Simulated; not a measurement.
# Si2Fe2Ho, r2SCAN: a self-consistent calculation at fixed positions

Program: an electronic-structure code (development build), plane waves with its own PAW datasets. The cell is a known structure type with other elements put in, at an estimated volume. It was generated, and needn't be a real material.

## Input

Lengths are in Å, energies in eV and positions fractional. Keys for the starting density, mixing and convergence are left out.

```yaml
crystal:
  lattice:
    - [0.0, 3.902661, 0.0]
    - [3.902661, 0.0, 0.0]
    - [1.951331, 1.951331, -5.214429]
  atoms:
    - { symbol: Si, position: [0.375, 0.375, 0.25] }
    - { symbol: Si, position: [0.625, 0.625, 0.75] }
    - { symbol: Fe, position: [0.75, 0.25, 0.5] }
    - { symbol: Fe, position: [0.25, 0.75, 0.5] }
    - { symbol: Ho, position: [0.0, 0.0, 0.0] }
kpoints:
  mp_grid: { grid: [5, 5, 4], shift: [0.5, 0.5, 0.0] }
magnetization:
  spin_polarized: false
scf:
  occupations: { method: fermi_dirac }
hamiltonian:
  pseudopotentials: { kind: paw }
  xc: r2scan
basis:
  ecutwfc: 500
```

## Result

- Free energy: -21579.5648 eV per cell, -4315.9130 eV per atom (its zero depends on the PAW datasets)
- Energy extrapolated to zero smearing: -21579.3027 eV per cell
- Valence electrons: 61
- k-points at the start of the run: 51 (the crystal's symmetry wasn't imposed)
- Spin: not polarised

Electrons near each atom are the smooth valence density's integral over a sphere (radii in Å: Si 1.40, Fe 1.40, Ho 1.40). The spheres may overlap, only waves up to 11 Å⁻¹ are summed, and the values aren't ionic charges.

| Atom | Electrons |
|---|---|
| Si 1 | 3.73 |
| Si 2 | 3.73 |
| Fe 3 | 15.99 |
| Fe 4 | 15.99 |
| Ho 5 | 18.89 |

Long-wave Fourier components of the smooth valence density, as its integral over the cell times exp(-iG·r), in electrons:

| h k l | d, Å | Re | Im |
|---|---|---|---|
| 0 0 1 | 5.214 | -10.8 | 0.00 |
| 0 1 1 | 3.655 | 12.8 | 0.00 |
| 1 0 1 | 3.655 | 12.8 | 0.00 |
| 0 1 0 | 3.655 | 12.8 | 0.00 |
| 1 0 0 | 3.655 | 12.8 | 0.00 |
| 1 -1 0 | 2.760 | -7.41 | 0.00 |
| 1 1 1 | 2.760 | -7.41 | 0.00 |
| 0 0 2 | 2.607 | 31.6 | 0.00 |
| 0 1 2 | 2.596 | 13.1 | 0.00 |
| 1 0 2 | 2.596 | 13.1 | 0.00 |
| 0 1 -1 | 2.596 | 13.1 | 0.00 |
| 1 0 -1 | 2.596 | 13.1 | 0.00 |
| 1 1 2 | 2.439 | 31.4 | 0.00 |
| 1 -1 1 | 2.439 | 31.4 | 0.00 |

This state isn't known to be the ground state.
